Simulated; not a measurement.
# CoH, LDA: a self-consistent calculation at fixed positions

Program: an electronic-structure code (development build), plane waves with its own PAW datasets. The cell is a known structure type with other elements put in, then strained and with its atoms displaced. It was generated, and needn't be a real material.

## Input

Lengths are in Å, energies in eV and positions fractional. Keys for the starting density, mixing and convergence are left out.

```yaml
crystal:
  lattice:
    - [0.021688, 2.044051, 2.050037]
    - [2.063601, 0.010251, 2.061473]
    - [2.049328, 2.041215, 0.024524]
  atoms:
    - { symbol: Co, position: [0.012322, 0.993536, 0.018855] }
    - { symbol: H, position: [0.481412, 0.506528, 0.510384] }
kpoints:
  mp_grid: { grid: [8, 7, 8], shift: [0.0, 0.0, 0.5] }
magnetization:
  spin_polarized: false
scf:
  occupations: { method: fermi_dirac }
  lower_state_search: "off"
hamiltonian:
  pseudopotentials: { kind: paw }
  xc: lda
basis:
  ecutwfc: 420
```

## Result

- Free energy: -5077.4590 eV per cell, -2538.7295 eV per atom (its zero depends on the PAW datasets)
- Energy extrapolated to zero smearing: -5077.3936 eV per cell
- Valence electrons: 18
- k-points at the start of the run: 224
- Spin: not polarised

Electrons near each atom are the smooth valence density's integral over a sphere (radii in Å: Co 1.39, H 0.66). The spheres may overlap, only waves up to 11 Å⁻¹ are summed, and the values aren't ionic charges.

| Atom | Electrons |
|---|---|
| Co 1 | 16.33 |
| H 2 | 0.57 |

Long-wave Fourier components of the smooth valence density, as its integral over the cell times exp(-iG·r), in electrons:

| h k l | d, Å | Re | Im |
|---|---|---|---|
| 1 1 1 | 2.380 | 10.3 | -1.70 |
| 0 1 0 | 2.364 | 10.4 | 0.47 |
| 1 0 0 | 2.346 | 10.3 | -0.90 |
| 0 0 1 | 2.342 | 10.3 | -1.25 |
| 0 1 1 | 2.045 | 10.1 | -0.80 |
| 1 1 0 | 2.043 | 10.1 | -0.33 |
| 1 0 1 | 2.038 | 9.90 | -1.87 |
| 1 2 1 | 1.458 | 6.99 | -0.79 |
| 2 1 1 | 1.447 | 6.78 | -1.54 |
| 1 1 2 | 1.446 | 6.71 | -1.84 |
| 1 -1 0 | 1.441 | 6.88 | -0.76 |
| 0 1 -1 | 1.438 | 6.82 | 1.07 |
| 1 0 -1 | 1.433 | 6.87 | 0.31 |
| 1 2 2 | 1.241 | 5.12 | -1.24 |

This state isn't known to be the ground state.
